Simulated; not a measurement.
# Sm6Ge10, a composed functional: a self-consistent calculation at fixed positions

Program: an electronic-structure code (development build), plane waves with its own PAW datasets. The cell is strained, with displaced atoms. It was generated, and needn't be a real material.

## Input

Lengths are in Å, energies in eV and positions fractional. Keys for the starting density, mixing and convergence are left out.

```yaml
crystal:
  lattice:
    - [6.583909, 0.037832, 0.084425]
    - [-3.259191, 5.905687, -0.025887]
    - [0.103535, 0.023118, 8.393916]
  atoms:
    - { symbol: Sm, position: [0.318706, 0.998184, 0.988667] }
    - { symbol: Sm, position: [0.682189, 0.657121, 0.484882] }
    - { symbol: Sm, position: [0.976719, 0.287188, 0.016085] }
    - { symbol: Sm, position: [0.344876, 0.997137, 0.493325] }
    - { symbol: Sm, position: [0.664535, 0.667443, 0.017514] }
    - { symbol: Sm, position: [0.018655, 0.332065, 0.513674] }
    - { symbol: Ge, position: [0.407132, 0.31791, 0.264367] }
    - { symbol: Ge, position: [0.965203, 0.635443, 0.242875] }
    - { symbol: Ge, position: [0.680991, 0.071957, 0.25705] }
    - { symbol: Ge, position: [0.314391, 0.386863, 0.744828] }
    - { symbol: Ge, position: [0.597286, 0.958968, 0.75661] }
    - { symbol: Ge, position: [0.024478, 0.620797, 0.744739] }
    - { symbol: Ge, position: [0.315927, 0.661919, 0.251911] }
    - { symbol: Ge, position: [0.660249, 0.34261, 0.761068] }
    - { symbol: Ge, position: [0.012179, 0.015622, 0.231108] }
    - { symbol: Ge, position: [0.987718, 0.995766, 0.72592] }
kpoints:
  mp_grid: { grid: [3, 3, 2], shift: [0.5, 0.5, 0.5] }
magnetization:
  spin_polarized: false
scf:
  occupations: { method: fermi_dirac, width: 0.1177 }
  lower_state_search: "off"
hamiltonian:
  pseudopotentials: { kind: paw }
  xc:
    exchange: { pbe: { weight: 1.0, kappa: 1.206, mu: 0.1143 } }
    correlation: lyp
basis:
  ecutwfc: 420
```

## Result

- Free energy: -91121.1173 eV per cell, -5695.0698 eV per atom (its zero depends on the PAW datasets)
- Energy extrapolated to zero smearing: -91118.3857 eV per cell
- Valence electrons: 236
- k-points at the start of the run: 9
- Spin: not polarised

Electrons near each atom are the smooth valence density's integral over a sphere (radii in Å: Sm 1.40, Ge 1.40). The spheres may overlap, only waves up to 11 Å⁻¹ are summed, and the values aren't ionic charges.

| Atom | Electrons |
|---|---|
| Sm 1 | 13.84 |
| Sm 2 | 13.80 |
| Sm 3 | 13.94 |
| Sm 4 | 13.83 |
| Sm 5 | 13.79 |
| Sm 6 | 13.89 |
| Ge 7 | 13.14 |
| Ge 8 | 13.36 |
| Ge 9 | 13.19 |
| Ge 10 | 13.16 |
| Ge 11 | 13.16 |
| Ge 12 | 13.22 |
| Ge 13 | 13.29 |
| Ge 14 | 13.40 |
| Ge 15 | 13.43 |
| Ge 16 | 13.22 |

Long-wave Fourier components of the smooth valence density, as its integral over the cell times exp(-iG·r), in electrons:

| h k l | d, Å | Re | Im |
|---|---|---|---|
| 0 0 1 | 8.392 | -1.24 | -2.82 |
| 0 1 0 | 5.924 | 5.91 | -6.03 |
| 1 0 0 | 5.781 | 7.93 | 0.87 |
| 1 -1 0 | 5.727 | 3.40 | -2.04 |
| 0 1 1 | 4.852 | 13.7 | -3.15 |
| 0 1 -1 | 4.828 | -6.12 | 2.74 |
| 1 0 1 | 4.817 | -6.29 | 3.06 |
| 1 -1 1 | 4.773 | 4.25 | -2.20 |
| 1 0 -1 | 4.707 | 7.70 | 3.16 |
| 1 -1 -1 | 4.688 | -3.40 | 3.03 |
| 0 0 2 | 4.196 | -45.4 | -4.76 |
| 1 0 2 | 3.436 | -4.08 | -14.5 |
| 0 1 2 | 3.433 | 1.10 | 1.99 |
| 1 -1 2 | 3.416 | 8.26 | -4.37 |

This state isn't known to be the ground state.
